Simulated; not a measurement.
# Cu2F8Na4, a composed functional: a self-consistent calculation at fixed positions

Program: an electronic-structure code (development build), plane waves with its own PAW datasets. The cell matches entry 7222943 of the Crystallography Open Database, at 1.018 times its volume per atom.

## Input

Lengths are in Å, energies in eV and positions fractional. Keys for the starting density, mixing and convergence are left out.

```yaml
crystal:
  lattice:
    - [3.286768, 0.0, 0.0]
    - [0.0, 9.426697, 0.0]
    - [-0.245285, 0.0, 5.640626]
  atoms:
    - { symbol: Cu, position: [0.0, 0.0, 0.0] }
    - { symbol: Cu, position: [0.0, 0.5, 0.5] }
    - { symbol: F, position: [0.5671, 0.45, 0.268] }
    - { symbol: F, position: [0.4329, 0.95, 0.232] }
    - { symbol: F, position: [0.4329, 0.55, 0.732] }
    - { symbol: F, position: [0.5671, 0.05, 0.768] }
    - { symbol: Na, position: [0.5137, 0.1825, 0.423] }
    - { symbol: Na, position: [0.4863, 0.6825, 0.077] }
    - { symbol: Na, position: [0.4863, 0.8175, 0.577] }
    - { symbol: Na, position: [0.5137, 0.3175, 0.923] }
    - { symbol: F, position: [0.0073, 0.1881, 0.1283] }
    - { symbol: F, position: [0.9927, 0.6881, 0.3717] }
    - { symbol: F, position: [0.9927, 0.8119, 0.8717] }
    - { symbol: F, position: [0.0073, 0.3119, 0.6283] }
kpoints:
  mp_grid: { grid: [6, 2, 3], shift: [0.5, 0.0, 0.5] }
magnetization:
  spin_polarized: false
scf:
  occupations: { method: gaussian, width: 0.1213 }
  lower_state_search: "off"
hamiltonian:
  pseudopotentials: { kind: paw }
  xc: { exchange: r2scan, correlation: pbesol }
basis:
  ecutwfc: 500
```

## Result

- Free energy: -25734.8729 eV per cell, -1838.2052 eV per atom (its zero depends on the PAW datasets)
- Energy extrapolated to zero smearing: -25734.8091 eV per cell
- Valence electrons: 130
- k-points at the start of the run: 18
- Spin: not polarised

Electrons near each atom are the smooth valence density's integral over a sphere (radii in Å: Cu 1.40, F 0.96, Na 1.40). The spheres may overlap, only waves up to 11 Å⁻¹ are summed, and the values aren't ionic charges.

| Atom | Electrons |
|---|---|
| Cu 1 | 18.84 |
| Cu 2 | 18.84 |
| F 3 | 6.74 |
| F 4 | 6.74 |
| F 5 | 6.74 |
| F 6 | 6.74 |
| Na 7 | 8.32 |
| Na 8 | 8.32 |
| Na 9 | 8.32 |
| Na 10 | 8.32 |
| F 11 | 6.77 |
| F 12 | 6.77 |
| F 13 | 6.77 |
| F 14 | 6.77 |

Long-wave Fourier components of the smooth valence density, as its integral over the cell times exp(-iG·r), in electrons:

| h k l | d, Å | Re | Im |
|---|---|---|---|
| 0 1 1 | 4.840 | 31.8 | 0.00 |
| 0 1 -1 | 4.840 | 31.8 | 0.00 |
| 0 2 0 | 4.713 | 15.4 | 0.00 |
| 0 2 1 | 3.617 | -8.06 | 0.00 |
| 0 2 -1 | 3.617 | 8.06 | 0.00 |
| 1 0 0 | 3.284 | 4.29 | 0.00 |
| 1 1 0 | 3.101 | 4.03 | 0.00 |
| 1 -1 0 | 3.101 | -4.03 | 0.00 |
| 0 0 2 | 2.820 | 21.0 | 0.00 |
| 1 1 -1 | 2.766 | 48.7 | 0.00 |
| 1 -1 -1 | 2.766 | 48.7 | 0.00 |
| 0 3 1 | 2.745 | 37.5 | 0.00 |
| 0 3 -1 | 2.745 | 37.5 | 0.00 |
| 0 1 2 | 2.702 | 1.35 | 0.00 |

This state isn't known to be the ground state.
